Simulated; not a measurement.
# Ru2As4, a composed functional: a self-consistent calculation at fixed positions

Program: an electronic-structure code (development build), plane waves with its own PAW datasets. The cell is strained, with displaced atoms. It was generated, and needn't be a real material.

## Input

Lengths are in Å, energies in eV and positions fractional. Keys for the starting density, mixing and convergence are left out.

```yaml
crystal:
  lattice:
    - [5.243615, -0.045305, 0.065937]
    - [-0.051611, 6.309018, -0.052084]
    - [0.03606, -0.025004, 2.908984]
  atoms:
    - { symbol: Ru, position: [0.022536, 0.968861, 0.042074], spin: 2.0 }
    - { symbol: Ru, position: [0.53943, 0.491961, 0.424391], spin: 2.0 }
    - { symbol: As, position: [0.17209, 0.385292, 0.966512] }
    - { symbol: As, position: [0.805848, 0.646546, 0.010736] }
    - { symbol: As, position: [0.69243, 0.125391, 0.549172] }
    - { symbol: As, position: [0.319459, 0.889626, 0.447027] }
kpoints:
  mp_grid: { grid: [2, 2, 4], shift: [0, 0, 0] }
magnetization:
  spin_polarized: true
scf:
  occupations: { method: fermi_dirac }
hamiltonian:
  pseudopotentials: { kind: paw }
  xc:
    exchange: pbe
    correlation: pbe
    exx: { coeff: 0.307, omega: 0.219 }
basis:
  ecutwfc: 420
```

## Result

The hybrid ran on the mesh above. Its free energy and density were then corrected to a 4×3×6 mesh, by adding the change that a PBE run showed between the two meshes.

- Free energy: -31191.9027 eV per cell, -5198.6504 eV per atom (its zero depends on the PAW datasets)
- Valence electrons: 92
- k-points at the start of the run: 12
- Spin: collinear, with every site's spin moment under 0.01 μB

Electrons near each atom are the smooth valence density's integral over a sphere (radii in Å: Ru 1.40, As 1.40). The spheres may overlap, only waves up to 11 Å⁻¹ are summed, and the values aren't ionic charges.

| Atom | Electrons |
|---|---|
| Ru 1 | 16.02 |
| Ru 2 | 15.81 |
| As 3 | 14.15 |
| As 4 | 14.93 |
| As 5 | 14.26 |
| As 6 | 14.85 |

Long-wave Fourier components of the smooth valence density, as its integral over the cell times exp(-iG·r), in electrons:

| h k l | d, Å | Re | Im |
|---|---|---|---|
| 0 1 0 | 6.308 | 1.28 | 2.94 |
| 1 0 0 | 5.242 | 0.77 | 2.47 |
| 1 -1 0 | 4.065 | 10.5 | -6.23 |
| 1 1 0 | 3.999 | 9.30 | -1.74 |
| 0 2 0 | 3.154 | 19.7 | 5.02 |
| 0 0 1 | 2.908 | 1.49 | -5.72 |
| 1 -2 0 | 2.722 | -35.3 | -7.19 |
| 1 2 0 | 2.683 | 32.1 | -0.76 |
| 0 1 -1 | 2.658 | -15.4 | 3.70 |
| 0 1 1 | 2.624 | -3.59 | 4.27 |
| 2 0 0 | 2.621 | -9.23 | -7.14 |
| 1 0 1 | 2.570 | 26.7 | -0.16 |
| 1 0 -1 | 2.517 | 30.7 | -5.01 |
| 2 -1 0 | 2.435 | 16.4 | 4.50 |

This state isn't known to be the ground state.
